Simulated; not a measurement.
# Ge2Zn2P4, LDA: a self-consistent calculation at fixed positions

Program: an electronic-structure code (development build), plane waves with its own PAW datasets. The cell matches entry 2310649 of the Crystallography Open Database, at 1.044 times its volume per atom.

## Input

Lengths are in Å, energies in eV and positions fractional. Keys for the starting density, mixing and convergence are left out.

```yaml
crystal:
  lattice:
    - [0.0, 5.539318, 0.0]
    - [5.539318, 0.0, 0.0]
    - [2.769659, 2.769659, -5.458156]
  atoms:
    - { symbol: Ge, position: [0.5, 0.5, 0.0] }
    - { symbol: Ge, position: [0.25, 0.75, 0.5] }
    - { symbol: Zn, position: [0.0, 0.0, 0.0] }
    - { symbol: Zn, position: [0.75, 0.25, 0.5] }
    - { symbol: P, position: [0.375, 0.389, 0.75] }
    - { symbol: P, position: [0.611, 0.125, 0.25] }
    - { symbol: P, position: [0.875, 0.861, 0.75] }
    - { symbol: P, position: [0.139, 0.625, 0.25] }
kpoints:
  mp_grid: { grid: [4, 4, 4], shift: [0.0, 0.0, 0.5] }
magnetization:
  spin_polarized: false
scf:
  occupations: { method: cold, width: 0.0164 }
  lower_state_search: "off"
hamiltonian:
  pseudopotentials: { kind: paw }
  xc: lda
basis:
  ecutwfc: 420
```

## Result

- Free energy: -17829.1480 eV per cell, -2228.6435 eV per atom (its zero depends on the PAW datasets)
- Energy extrapolated to zero smearing: -17829.1480 eV per cell
- Valence electrons: 72
- k-points at the start of the run: 11
- Spin: not polarised

Electrons near each atom are the smooth valence density's integral over a sphere (radii in Å: Ge 1.40, Zn 1.40, P 1.39). The spheres may overlap, only waves up to 11 Å⁻¹ are summed, and the values aren't ionic charges.

| Atom | Electrons |
|---|---|
| Ge 1 | 13.20 |
| Ge 2 | 13.20 |
| Zn 3 | 11.39 |
| Zn 4 | 11.39 |
| P 5 | 4.56 |
| P 6 | 4.56 |
| P 7 | 4.56 |
| P 8 | 4.56 |

Long-wave Fourier components of the smooth valence density, as its integral over the cell times exp(-iG·r), in electrons:

| h k l | d, Å | Re | Im |
|---|---|---|---|
| 0 1 0 | 4.940 | -1.95 | 1.95 |
| 0 1 1 | 4.940 | -1.95 | -1.95 |
| 1 0 0 | 4.940 | -1.95 | -1.95 |
| 1 0 1 | 4.940 | -1.95 | 1.95 |
| 1 1 0 | 3.182 | 37.3 | 8.05 |
| 1 1 2 | 3.182 | 37.3 | -8.05 |
| 1 -1 1 | 3.182 | 37.3 | 8.05 |
| 1 -1 -1 | 3.182 | 37.3 | -8.05 |
| 0 1 2 | 3.041 | -0.93 | 0.93 |
| 0 1 -1 | 3.041 | -0.93 | -0.93 |
| 1 0 2 | 3.041 | -0.93 | -0.93 |
| 1 0 -1 | 3.041 | -0.93 | 0.93 |
| 0 2 1 | 2.770 | 28.7 | 0.00 |
| 2 0 1 | 2.770 | 28.7 | 0.00 |

This state isn't known to be the ground state.
